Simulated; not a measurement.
# Cs2FeCl6Sb, a composed functional: a self-consistent calculation at fixed positions

Program: an electronic-structure code (development build), plane waves with its own PAW datasets. The cell is a known structure type with other elements put in, at an estimated volume. It was generated, and needn't be a real material.

## Input

Lengths are in Å, energies in eV and positions fractional. Keys for the starting density, mixing and convergence are left out.

```yaml
crystal:
  lattice:
    - [0.0, 5.261635, 5.261635]
    - [5.261635, 0.0, 5.261635]
    - [5.261635, 5.261635, 0.0]
  atoms:
    - { symbol: Cs, position: [0.75, 0.75, 0.75] }
    - { symbol: Cs, position: [0.25, 0.25, 0.25] }
    - { symbol: Fe, position: [0.0, 0.0, 0.0] }
    - { symbol: Cl, position: [0.7696, 0.7696, 0.2304] }
    - { symbol: Cl, position: [0.2304, 0.2304, 0.7696] }
    - { symbol: Cl, position: [0.2304, 0.7696, 0.7696] }
    - { symbol: Cl, position: [0.7696, 0.2304, 0.2304] }
    - { symbol: Cl, position: [0.7696, 0.2304, 0.7696] }
    - { symbol: Cl, position: [0.2304, 0.7696, 0.2304] }
    - { symbol: Sb, position: [0.5, 0.5, 0.5] }
kpoints:
  mp_grid: { grid: [2, 2, 2], shift: [0, 0, 0] }
magnetization:
  spin_polarized: false
scf:
  occupations: { method: fermi_dirac }
hamiltonian:
  pseudopotentials: { kind: paw }
  xc: { exchange: pbe, correlation: pbe, exx: { coeff: 0.087 } }
basis:
  ecutwfc: 420
```

## Result

The hybrid ran on the mesh above. Its free energy and density were then corrected to a 3×3×3 mesh, by adding the change that a PBE run showed between the two meshes.

- Free energy: -28798.8803 eV per cell, -2879.8880 eV per atom (its zero depends on the PAW datasets)
- Valence electrons: 91
- k-points at the start of the run: 3
- Spin: not polarised

Electrons near each atom are the smooth valence density's integral over a sphere (radii in Å: Cs 1.40, Fe 1.40, Cl 1.28, Sb 1.40). The spheres may overlap, only waves up to 11 Å⁻¹ are summed, and the values aren't ionic charges.

| Atom | Electrons |
|---|---|
| Cs 1 | 6.67 |
| Cs 2 | 6.67 |
| Fe 3 | 15.45 |
| Cl 4 | 6.21 |
| Cl 5 | 6.21 |
| Cl 6 | 6.21 |
| Cl 7 | 6.21 |
| Cl 8 | 6.21 |
| Cl 9 | 6.21 |
| Sb 10 | 12.65 |

Long-wave Fourier components of the smooth valence density, as its integral over the cell times exp(-iG·r), in electrons:

| h k l | d, Å | Re | Im |
|---|---|---|---|
| 0 0 1 | 6.076 | 6.30 | 0.00 |
| 0 1 0 | 6.076 | 6.30 | 0.00 |
| 1 0 0 | 6.076 | 6.30 | 0.00 |
| 1 1 1 | 6.076 | 6.30 | 0.00 |
| 0 1 1 | 5.262 | 25.7 | 0.00 |
| 1 0 1 | 5.262 | 25.7 | 0.00 |
| 1 1 0 | 5.262 | 25.7 | 0.00 |
| 0 1 -1 | 3.720 | 22.7 | 0.00 |
| 1 0 -1 | 3.720 | 22.7 | 0.00 |
| 1 1 2 | 3.720 | 22.7 | 0.00 |
| 1 2 1 | 3.720 | 22.7 | 0.00 |
| 1 -1 0 | 3.720 | 22.7 | 0.00 |
| 2 1 1 | 3.720 | 22.7 | 0.00 |
| 0 1 2 | 3.173 | 1.73 | 0.00 |

This state isn't known to be the ground state.
